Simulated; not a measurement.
# Cr2Sb4, a composed functional: a self-consistent calculation at fixed positions

Program: an electronic-structure code (development build), plane waves with its own PAW datasets. The cell matches entry 9012573 of the Crystallography Open Database, at 1.044 times its volume per atom.

## Input

Lengths are in Å, energies in eV and positions fractional. Keys for the starting density, mixing and convergence are left out.

```yaml
crystal:
  lattice:
    - [6.114109, 0.0, 0.0]
    - [0.0, 6.97257, 0.0]
    - [0.0, 0.0, 3.318508]
  atoms:
    - { symbol: Cr, position: [0.0, 0.0, 0.0] }
    - { symbol: Cr, position: [0.5, 0.5, 0.5] }
    - { symbol: Sb, position: [0.1764, 0.3638, 0.0] }
    - { symbol: Sb, position: [0.8236, 0.6362, 0.0] }
    - { symbol: Sb, position: [0.6764, 0.1362, 0.5] }
    - { symbol: Sb, position: [0.3236, 0.8638, 0.5] }
kpoints:
  mp_grid: { grid: [3, 3, 5], shift: [0.0, 0.5, 0.5] }
magnetization:
  spin_polarized: false
scf:
  occupations: { method: cold, width: 0.0267 }
  lower_state_search: "off"
hamiltonian:
  pseudopotentials: { kind: paw }
  xc: { exchange: pbe, correlation: vwn5 }
basis:
  ecutwfc: 420
```

## Result

- Free energy: -32976.7878 eV per cell, -5496.1313 eV per atom (its zero depends on the PAW datasets)
- Energy extrapolated to zero smearing: -32976.7869 eV per cell
- Valence electrons: 88
- k-points at the start of the run: 12
- Spin: not polarised

Electrons near each atom are the smooth valence density's integral over a sphere (radii in Å: Cr 1.40, Sb 1.40). The spheres may overlap, only waves up to 11 Å⁻¹ are summed, and the values aren't ionic charges.

| Atom | Electrons |
|---|---|
| Cr 1 | 13.24 |
| Cr 2 | 13.24 |
| Sb 3 | 13.17 |
| Sb 4 | 13.17 |
| Sb 5 | 13.17 |
| Sb 6 | 13.17 |

Long-wave Fourier components of the smooth valence density, as its integral over the cell times exp(-iG·r), in electrons:

| h k l | d, Å | Re | Im |
|---|---|---|---|
| 1 1 0 | 4.597 | 9.68 | 0.00 |
| 1 -1 0 | 4.597 | 9.68 | 0.00 |
| 0 2 0 | 3.486 | 15.0 | 0.00 |
| 2 0 0 | 3.057 | -2.84 | 0.00 |
| 1 2 0 | 3.029 | 31.8 | 0.00 |
| 1 -2 0 | 3.029 | -31.8 | 0.00 |
| 0 1 1 | 2.996 | -4.50 | 0.00 |
| 0 1 -1 | 2.996 | -4.50 | 0.00 |
| 1 0 1 | 2.917 | 34.0 | 0.00 |
| 1 0 -1 | 2.917 | 34.0 | 0.00 |
| 2 1 0 | 2.800 | -20.2 | 0.00 |
| 2 -1 0 | 2.800 | 20.2 | 0.00 |
| 1 1 1 | 2.691 | -21.8 | 0.00 |
| 1 1 -1 | 2.691 | -21.8 | 0.00 |

This state isn't known to be the ground state.
